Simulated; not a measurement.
# Sc3CoC4, PBE: a self-consistent calculation at fixed positions

Program: an electronic-structure code (development build), plane waves with its own PAW datasets. The cell is a slab in vacuum. It was generated, and needn't be a real material.

## Input

Lengths are in Å, energies in eV and positions fractional. Keys for the starting density, mixing and convergence are left out.

```yaml
crystal:
  lattice:
    - [5.494338, 0.0, 0.0]
    - [0.793831, -6.38049, 0.0]
    - [0.0, 0.0, 12.590731]
  atoms:
    - { symbol: Sc, position: [0.177751, 0.920517, 0.09726] }
    - { symbol: Sc, position: [0.923326, 0.494283, 0.109875] }
    - { symbol: Sc, position: [0.462349, 0.315321, 0.080419] }
    - { symbol: Co, position: [0.687412, 0.900896, 0.103216] }
    - { symbol: C, position: [0.05626, 0.244787, 0.034272] }
    - { symbol: C, position: [0.868647, 0.159078, 0.08101] }
    - { symbol: C, position: [0.350984, 0.559453, 0.171515] }
    - { symbol: C, position: [0.499807, 0.653435, 0.105698] }
kpoints:
  mp_grid: { grid: [4, 3, 1], shift: [0.0, 0.0, 0.0] }
magnetization:
  spin_polarized: false
scf:
  occupations: { method: fermi_dirac }
  lower_state_search: "off"
hamiltonian:
  pseudopotentials: { kind: paw }
  xc: pbe
basis:
  ecutwfc: 420
```

## Result

- Free energy: -12532.2988 eV per cell, -1566.5374 eV per atom (its zero depends on the PAW datasets)
- Energy extrapolated to zero smearing: -12532.1722 eV per cell
- Valence electrons: 66
- k-points at the start of the run: 7
- Spin: not polarised

Electrons near each atom are the smooth valence density's integral over a sphere (radii in Å: Sc 1.40, Co 1.39, C 1.06). The spheres may overlap, only waves up to 11 Å⁻¹ are summed, and the values aren't ionic charges.

| Atom | Electrons |
|---|---|
| Sc 1 | 9.73 |
| Sc 2 | 9.95 |
| Sc 3 | 9.96 |
| Co 4 | 16.71 |
| C 5 | 4.26 |
| C 6 | 4.22 |
| C 7 | 4.13 |
| C 8 | 4.19 |

Long-wave Fourier components of the smooth valence density, as its integral over the cell times exp(-iG·r), in electrons:

| h k l | d, Å | Re | Im |
|---|---|---|---|
| 0 0 1 | 12.591 | 51.4 | -36.5 |
| 0 1 0 | 6.380 | 4.67 | 2.41 |
| 0 0 2 | 6.295 | 18.3 | -52.2 |
| 0 1 1 | 5.691 | 9.60 | -1.41 |
| 0 1 -1 | 5.691 | 0.67 | 1.52 |
| 1 0 0 | 5.452 | -2.70 | 6.84 |
| 1 0 1 | 5.003 | 2.69 | 8.61 |
| 1 0 -1 | 5.003 | -5.50 | 3.21 |
| 0 1 2 | 4.481 | 9.77 | -9.49 |
| 0 1 -2 | 4.481 | -0.42 | -0.20 |
| 1 1 0 | 4.423 | -5.06 | 2.66 |
| 0 0 3 | 4.197 | -12.5 | -44.0 |
| 1 1 1 | 4.173 | -1.97 | 4.19 |
| 1 1 -1 | 4.173 | -7.02 | -1.22 |

This state isn't known to be the ground state.
